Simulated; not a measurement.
# BiRbF6, a composed functional: a self-consistent calculation at fixed positions

Program: an electronic-structure code (development build), plane waves with its own PAW datasets. The cell is strained, with displaced atoms. It was generated, and needn't be a real material.

## Input

Lengths are in Å, energies in eV and positions fractional. Keys for the starting density, mixing and convergence are left out.

```yaml
crystal:
  lattice:
    - [3.741538, 2.18219, 2.58891]
    - [-3.723957, 2.172261, 2.571536]
    - [0.000192, -4.328026, 2.557844]
  atoms:
    - { symbol: Bi, position: [0.034132, 0.994809, 0.007325] }
    - { symbol: Rb, position: [0.524593, 0.53139, 0.530656] }
    - { symbol: F, position: [0.738121, 0.76567, 0.120449] }
    - { symbol: F, position: [0.117399, 0.681092, 0.7894] }
    - { symbol: F, position: [0.77715, 0.121766, 0.692972] }
    - { symbol: F, position: [0.24732, 0.220902, 0.87544] }
    - { symbol: F, position: [0.898403, 0.263341, 0.188589] }
    - { symbol: F, position: [0.168979, 0.872023, 0.281599] }
kpoints:
  mp_grid: { grid: [2, 2, 2], shift: [0, 0, 0] }
magnetization:
  spin_polarized: false
scf:
  occupations: { method: fermi_dirac }
hamiltonian:
  pseudopotentials: { kind: paw }
  xc:
    exchange: hjs_pbesol
    correlation: pbesol
    exx: { coeff: 0.229, omega: 0.297 }
basis:
  ecutwfc: 420
```

## Result

The hybrid ran on the mesh above. Its free energy and density were then corrected to a 4×4×4 mesh, by adding the change that a PBEsol run showed between the two meshes.

- Free energy: -20324.2443 eV per cell, -2540.5305 eV per atom (its zero depends on the PAW datasets)
- Valence electrons: 66
- k-points at the start of the run: 8
- Spin: not polarised

Electrons near each atom are the smooth valence density's integral over a sphere (radii in Å: Bi 1.40, Rb 1.40, F 0.96). The spheres may overlap, only waves up to 11 Å⁻¹ are summed, and the values aren't ionic charges.

| Atom | Electrons |
|---|---|
| Bi 1 | 15.19 |
| Rb 2 | 7.47 |
| F 3 | 6.78 |
| F 4 | 6.78 |
| F 5 | 6.72 |
| F 6 | 6.94 |
| F 7 | 6.89 |
| F 8 | 7.01 |

Long-wave Fourier components of the smooth valence density, as its integral over the cell times exp(-iG·r), in electrons:

| h k l | d, Å | Re | Im |
|---|---|---|---|
| 1 0 0 | 4.982 | 18.4 | -0.91 |
| 0 0 1 | 4.957 | 14.5 | 0.93 |
| 0 1 0 | 4.956 | 12.4 | 1.33 |
| 1 0 -1 | 3.754 | 11.3 | -0.22 |
| 0 1 -1 | 3.746 | 6.90 | 2.20 |
| 1 -1 0 | 3.733 | 11.4 | -0.48 |
| 1 1 0 | 3.329 | 16.4 | -1.59 |
| 1 0 1 | 3.315 | 19.0 | -5.96 |
| 0 1 1 | 3.305 | 16.3 | -3.54 |
| 1 1 -1 | 3.005 | 7.60 | -0.27 |
| 1 -1 1 | 2.983 | 7.62 | -3.91 |
| 1 -1 -1 | 2.981 | 12.3 | 0.77 |
| 1 1 1 | 2.573 | -16.4 | -3.59 |
| 2 0 0 | 2.491 | -6.24 | -7.21 |

This state isn't known to be the ground state.
